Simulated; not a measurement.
# La3AgNiO7, a composed functional: a self-consistent calculation at fixed positions

Program: an electronic-structure code (development build), plane waves with its own PAW datasets. The cell is a crystal's, with a point defect. It was generated, and needn't be a real material.

## Input

Lengths are in Å, energies in eV and positions fractional. Keys for the starting density, mixing and convergence are left out.

```yaml
crystal:
  lattice:
    - [0.00044, 3.936675, -0.002457]
    - [6.560066, -1.967601, 0.009313]
    - [-0.242297, 1.972499, -6.695301]
  atoms:
    - { symbol: La, position: [0.671133, 0.341702, 0.859801] }
    - { symbol: La, position: [0.256445, 0.669731, 0.166134] }
    - { symbol: Ag, position: [0.559432, 0.772263, 0.603884] }
    - { symbol: La, position: [0.418875, 0.233767, 0.393726] }
    - { symbol: Ni, position: [0.980167, 0.984859, 0.97668] }
    - { symbol: O, position: [0.505579, 0.990392, 0.994765] }
    - { symbol: O, position: [0.379612, 0.419383, 0.673572] }
    - { symbol: O, position: [0.621356, 0.575505, 0.314149] }
    - { symbol: O, position: [0.057785, 0.31281, 0.133975] }
    - { symbol: O, position: [0.881207, 0.711027, 0.898859] }
    - { symbol: O, position: [0.787368, 0.133241, 0.552986] }
    - { symbol: O, position: [0.196152, 0.854489, 0.438251] }
kpoints:
  mp_grid: { grid: [5, 3, 3], shift: [0.5, 0.5, 0.5] }
magnetization:
  spin_polarized: false
scf:
  occupations: { method: fermi_dirac }
  lower_state_search: "off"
hamiltonian:
  pseudopotentials: { kind: paw }
  xc: { exchange: { slater: 0.53, b88: 0.47 }, correlation: pbe }
basis:
  ecutwfc: 420
```

## Result

- Free energy: -35605.5758 eV per cell, -2967.1313 eV per atom (its zero depends on the PAW datasets)
- Energy extrapolated to zero smearing: -35605.3953 eV per cell
- Valence electrons: 112
- k-points at the start of the run: 23
- Spin: not polarised

Electrons near each atom are the smooth valence density's integral over a sphere (radii in Å: La 1.40, Ag 1.40, Ni 1.38, O 0.95). The spheres may overlap, only waves up to 11 Å⁻¹ are summed, and the values aren't ionic charges.

| Atom | Electrons |
|---|---|
| La 1 | 8.38 |
| La 2 | 8.55 |
| Ag 3 | 17.78 |
| La 4 | 8.44 |
| Ni 5 | 17.90 |
| O 6 | 5.60 |
| O 7 | 5.67 |
| O 8 | 5.65 |
| O 9 | 5.56 |
| O 10 | 5.55 |
| O 11 | 5.57 |
| O 12 | 5.55 |

Long-wave Fourier components of the smooth valence density, as its integral over the cell times exp(-iG·r), in electrons:

| h k l | d, Å | Re | Im |
|---|---|---|---|
| 0 0 1 | 6.694 | 4.38 | 5.55 |
| 0 1 0 | 6.556 | 10.4 | 11.1 |
| 0 1 -1 | 4.774 | 13.0 | -9.11 |
| 0 1 1 | 4.598 | 6.01 | -0.48 |
| 1 -1 1 | 3.640 | -0.38 | -1.73 |
| 1 0 0 | 3.639 | -7.30 | 5.58 |
| 1 0 1 | 3.620 | 14.5 | -4.62 |
| 1 -1 0 | 3.618 | 14.2 | 8.20 |
| 0 0 2 | 3.347 | 21.5 | -3.77 |
| 0 2 0 | 3.278 | -7.38 | 7.33 |
| 0 1 -2 | 3.027 | 22.5 | 0.64 |
| 0 2 -1 | 2.988 | 31.0 | 4.11 |
| 0 1 2 | 2.937 | 33.7 | 7.60 |
| 0 2 1 | 2.901 | 13.2 | -0.33 |

This state isn't known to be the ground state.
